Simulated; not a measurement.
# K2Cr2F12Cs4, PBE: a self-consistent calculation at fixed positions

Program: an electronic-structure code (development build), plane waves with its own PAW datasets. The cell is strained, with displaced atoms. It was generated, and needn't be a real material.

## Input

Lengths are in Å, energies in eV and positions fractional. Keys for the starting density, mixing and convergence are left out.

```yaml
crystal:
  lattice:
    - [-4.557193, 9.253197, 4.643193]
    - [4.515948, 0.013815, 4.574318]
    - [4.493384, 4.576504, 0.036379]
  atoms:
    - { symbol: K, position: [0.258469, 0.766733, 0.515433] }
    - { symbol: K, position: [0.749965, 0.252313, 0.485433] }
    - { symbol: Cr, position: [0.9878, 0.966345, 0.00918], spin: 3.0 }
    - { symbol: Cr, position: [0.492379, 0.460972, 0.996759], spin: -3.0 }
    - { symbol: F, position: [0.393203, 0.645018, 0.17797] }
    - { symbol: F, position: [0.885263, 0.120693, 0.210371] }
    - { symbol: F, position: [0.123912, 0.89859, 0.190943] }
    - { symbol: F, position: [0.613279, 0.384744, 0.174783] }
    - { symbol: F, position: [0.091658, 0.892033, 0.767467] }
    - { symbol: F, position: [0.6134, 0.413765, 0.805546] }
    - { symbol: F, position: [0.399103, 0.576538, 0.778648] }
    - { symbol: F, position: [0.904972, 0.103616, 0.785711] }
    - { symbol: F, position: [0.12516, 0.302619, 0.800411] }
    - { symbol: F, position: [0.595847, 0.858425, 0.800983] }
    - { symbol: F, position: [0.373525, 0.189251, 0.220695] }
    - { symbol: F, position: [0.899541, 0.650214, 0.250194] }
    - { symbol: Cs, position: [0.141526, 0.375901, 0.215453] }
    - { symbol: Cs, position: [0.624368, 0.83397, 0.309645] }
    - { symbol: Cs, position: [0.384268, 0.120254, 0.742047] }
    - { symbol: Cs, position: [0.888352, 0.639391, 0.739661] }
kpoints:
  mp_grid: { grid: [2, 4, 4], shift: [0.5, 0.5, 0.5] }
magnetization:
  spin_polarized: true
scf:
  occupations: { method: cold, width: 0.247 }
hamiltonian:
  pseudopotentials: { kind: paw }
  xc: pbe
basis:
  ecutwfc: 420
```

## Result

- Free energy: -42234.8510 eV per cell, -2111.7425 eV per atom (its zero depends on the PAW datasets)
- Energy extrapolated to zero smearing: -42234.8510 eV per cell
- Valence electrons: 166
- k-points at the start of the run: 16
- Spin: collinear
- Total spin moment of the cell: about 0.0 μB

Electrons near each atom are the smooth valence density's integral over a sphere (radii in Å: K 1.40, Cr 1.40, F 0.96, Cs 1.40). The spheres may overlap, only waves up to 11 Å⁻¹ are summed, and the values aren't ionic charges. The spin moments are the program's own, from other spheres that don't overlap.

| Atom | Electrons | Spin moment, μB |
|---|---|---|
| K 1 | 7.89 | 0.00 |
| K 2 | 7.89 | 0.00 |
| Cr 3 | 13.98 | 2.25 |
| Cr 4 | 14.75 | -2.08 |
| F 5 | 6.68 | -0.01 |
| F 6 | 6.69 | 0.01 |
| F 7 | 6.67 | 0.01 |
| F 8 | 6.71 | -0.01 |
| F 9 | 6.72 | 0.02 |
| F 10 | 6.82 | -0.05 |
| F 11 | 6.74 | -0.03 |
| F 12 | 6.74 | 0.04 |
| F 13 | 6.66 | -0.01 |
| F 14 | 6.67 | 0.00 |
| F 15 | 6.75 | -0.03 |
| F 16 | 6.73 | 0.03 |
| Cs 17 | 6.70 | 0.00 |
| Cs 18 | 6.70 | 0.00 |
| Cs 19 | 6.70 | 0.00 |
| Cs 20 | 6.70 | 0.00 |

Long-wave Fourier components of the smooth valence density, as its integral over the cell times exp(-iG·r), in electrons:

| h k l | d, Å | Re | Im |
|---|---|---|---|
| 1 0 0 | 10.620 | -0.85 | -1.79 |
| 1 0 1 | 5.495 | -0.05 | -4.06 |
| 0 1 0 | 5.494 | 0.61 | -0.77 |
| 0 1 1 | 5.455 | -4.18 | -3.05 |
| 2 0 0 | 5.310 | 25.3 | 3.37 |
| 1 1 1 | 5.278 | 24.9 | 6.75 |
| 1 -1 0 | 5.258 | 27.1 | -4.70 |
| 0 0 1 | 5.223 | 28.6 | 0.87 |
| 2 0 1 | 4.598 | 42.3 | 5.38 |
| 1 1 0 | 4.573 | 40.5 | 2.97 |
| 1 -1 -1 | 4.515 | 41.4 | -5.23 |
| 2 1 1 | 4.229 | 0.55 | 4.94 |
| 2 -1 0 | 4.191 | 1.26 | -5.00 |
| 1 0 -1 | 4.155 | -2.01 | -0.92 |

This state isn't known to be the ground state.
